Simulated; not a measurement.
# YC2H6, PBE: a self-consistent calculation at fixed positions

Program: an electronic-structure code (development build), plane waves with its own PAW datasets. The system is an isolated atom, molecule or cluster in a periodic box.

## Input

Lengths are in Å, energies in eV and positions fractional. Keys for the starting density, mixing and convergence are left out.

```yaml
crystal:
  lattice:
    - [14.691949, 0.0, 0.0]
    - [0.0, 16.345721, 0.0]
    - [0.0, 0.0, 12.956357]
  atoms:
    - { symbol: "Y", position: [0.497055136, 0.509058707, 0.516364883] }
    - { symbol: C, position: [0.57522694, 0.646000739, 0.550211603] }
    - { symbol: H, position: [0.648030279, 0.636095289, 0.581918081] }
    - { symbol: H, position: [0.580634828, 0.682559807, 0.476455363] }
    - { symbol: H, position: [0.533233815, 0.683640688, 0.600881555] }
    - { symbol: C, position: [0.414865333, 0.364031096, 0.47519199] }
    - { symbol: H, position: [0.461389313, 0.316359312, 0.501144173] }
    - { symbol: H, position: [0.351969721, 0.37068204, 0.518153297] }
    - { symbol: H, position: [0.408930273, 0.358896737, 0.399118445] }
kpoints:
  mp_grid: { grid: [1, 1, 1], shift: [0.0, 0.0, 0.0] }
magnetization:
  spin_polarized: false
scf:
  occupations: { method: cold, width: 0.1039 }
  lower_state_search: "off"
hamiltonian:
  pseudopotentials: { kind: paw }
  xc: pbe
total_charge: 1
basis:
  ecutwfc: 420
```

## Result

- Free energy: -4438.0534 eV per cell, -493.1170 eV per atom (its zero depends on the PAW datasets)
- Energy extrapolated to zero smearing: -4438.0544 eV per cell
- Valence electrons: 24
- k-points at the start of the run: 1
- Spin: not polarised

Electrons near each atom are the smooth valence density's integral over a sphere (radii in Å: Y 1.40, C 1.06, H 0.66). The spheres may overlap, only waves up to 11 Å⁻¹ are summed, and the values aren't ionic charges.

| Atom | Electrons |
|---|---|
| Y 1 | 8.49 |
| C 2 | 4.24 |
| H 3 | 0.78 |
| H 4 | 0.81 |
| H 5 | 0.85 |
| C 6 | 4.41 |
| H 7 | 0.86 |
| H 8 | 0.86 |
| H 9 | 0.99 |

Long-wave Fourier components of the smooth valence density, as its integral over the cell times exp(-iG·r), in electrons:

| h k l | d, Å | Re | Im |
|---|---|---|---|
| 0 1 0 | 16.346 | -17.8 | 0.84 |
| 1 0 0 | 14.692 | -21.3 | -0.48 |
| 0 0 1 | 12.956 | -22.5 | 2.01 |
| 1 1 0 | 10.927 | 10.7 | -0.33 |
| 1 -1 0 | 10.927 | 21.4 | 1.48 |
| 0 1 1 | 10.153 | 14.2 | -2.02 |
| 0 1 -1 | 10.153 | 19.4 | 0.88 |
| 1 0 1 | 9.717 | 18.5 | -1.22 |
| 1 0 -1 | 9.717 | 21.5 | 2.36 |
| 1 1 1 | 8.353 | -7.10 | 0.99 |
| 1 1 -1 | 8.353 | -13.4 | -0.89 |
| 1 -1 1 | 8.353 | -21.4 | 0.40 |
| 1 -1 -1 | 8.353 | -18.8 | -2.95 |
| 0 2 0 | 8.173 | 5.02 | -0.65 |

This state isn't known to be the ground state.
